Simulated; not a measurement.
# ReO6MgSr2, r2SCAN: a self-consistent calculation at fixed positions

Program: an electronic-structure code (development build), plane waves with its own PAW datasets. The cell is strained, with displaced atoms. It was generated, and needn't be a real material.

## Input

Lengths are in Å, energies in eV and positions fractional. Keys for the starting density, mixing and convergence are left out.

```yaml
crystal:
  lattice:
    - [-0.045655, 5.585192, -0.07096]
    - [5.540071, -0.045655, -0.03923]
    - [2.775106, 2.820231, -3.998383]
  atoms:
    - { symbol: Re, position: [0.023853, 0.009323, 0.027037] }
    - { symbol: O, position: [0.239855, 0.251794, 0.0086] }
    - { symbol: O, position: [0.228545, 0.776219, 0.012681] }
    - { symbol: O, position: [0.797164, 0.773046, 0.960346] }
    - { symbol: O, position: [0.800723, 0.249401, 0.025052] }
    - { symbol: Mg, position: [0.539905, 0.512525, 0.998411] }
    - { symbol: O, position: [0.23742, 0.293632, 0.496839] }
    - { symbol: O, position: [0.718392, 0.774223, 0.506704] }
    - { symbol: Sr, position: [0.703563, 0.26394, 0.475673] }
    - { symbol: Sr, position: [0.211098, 0.702795, 0.554899] }
kpoints:
  mp_grid: { grid: [4, 4, 5], shift: [0.0, 0.5, 0.0] }
magnetization:
  spin_polarized: false
scf:
  occupations: { method: fermi_dirac }
  lower_state_search: "off"
hamiltonian:
  pseudopotentials: { kind: paw }
  xc: r2scan
basis:
  ecutwfc: 500
```

## Result

- Free energy: -23337.6690 eV per cell, -2333.7669 eV per atom (its zero depends on the PAW datasets)
- Energy extrapolated to zero smearing: -23337.5905 eV per cell
- Valence electrons: 81
- k-points at the start of the run: 40
- Spin: not polarised

Electrons near each atom are the smooth valence density's integral over a sphere (radii in Å: Re 1.40, O 0.95, Mg 1.40, Sr 1.40). The spheres may overlap, only waves up to 11 Å⁻¹ are summed, and the values aren't ionic charges.

| Atom | Electrons |
|---|---|
| Re 1 | 15.39 |
| O 2 | 5.93 |
| O 3 | 5.88 |
| O 4 | 5.78 |
| O 5 | 5.91 |
| Mg 6 | 10.00 |
| O 7 | 5.73 |
| O 8 | 5.79 |
| Sr 9 | 8.13 |
| Sr 10 | 8.13 |

Long-wave Fourier components of the smooth valence density, as its integral over the cell times exp(-iG·r), in electrons:

| h k l | d, Å | Re | Im |
|---|---|---|---|
| 1 0 1 | 4.613 | 9.45 | -1.13 |
| 0 1 1 | 4.564 | 1.53 | -1.95 |
| 1 0 0 | 4.502 | 6.19 | -0.07 |
| 0 1 0 | 4.502 | 1.06 | -0.22 |
| 1 -1 0 | 3.966 | 16.4 | -0.89 |
| 0 0 1 | 3.942 | 16.0 | -0.57 |
| 1 1 1 | 3.900 | 14.9 | -12.3 |
| 1 1 2 | 2.812 | 11.3 | -7.18 |
| 1 -1 1 | 2.807 | 14.0 | -3.91 |
| 2 0 1 | 2.792 | 12.6 | 2.54 |
| 1 -1 -1 | 2.785 | 14.2 | -3.64 |
| 0 2 1 | 2.769 | 13.1 | -2.97 |
| 1 1 0 | 2.734 | 12.8 | 0.02 |
| 2 -1 1 | 2.403 | -6.09 | -0.06 |

This state isn't known to be the ground state.
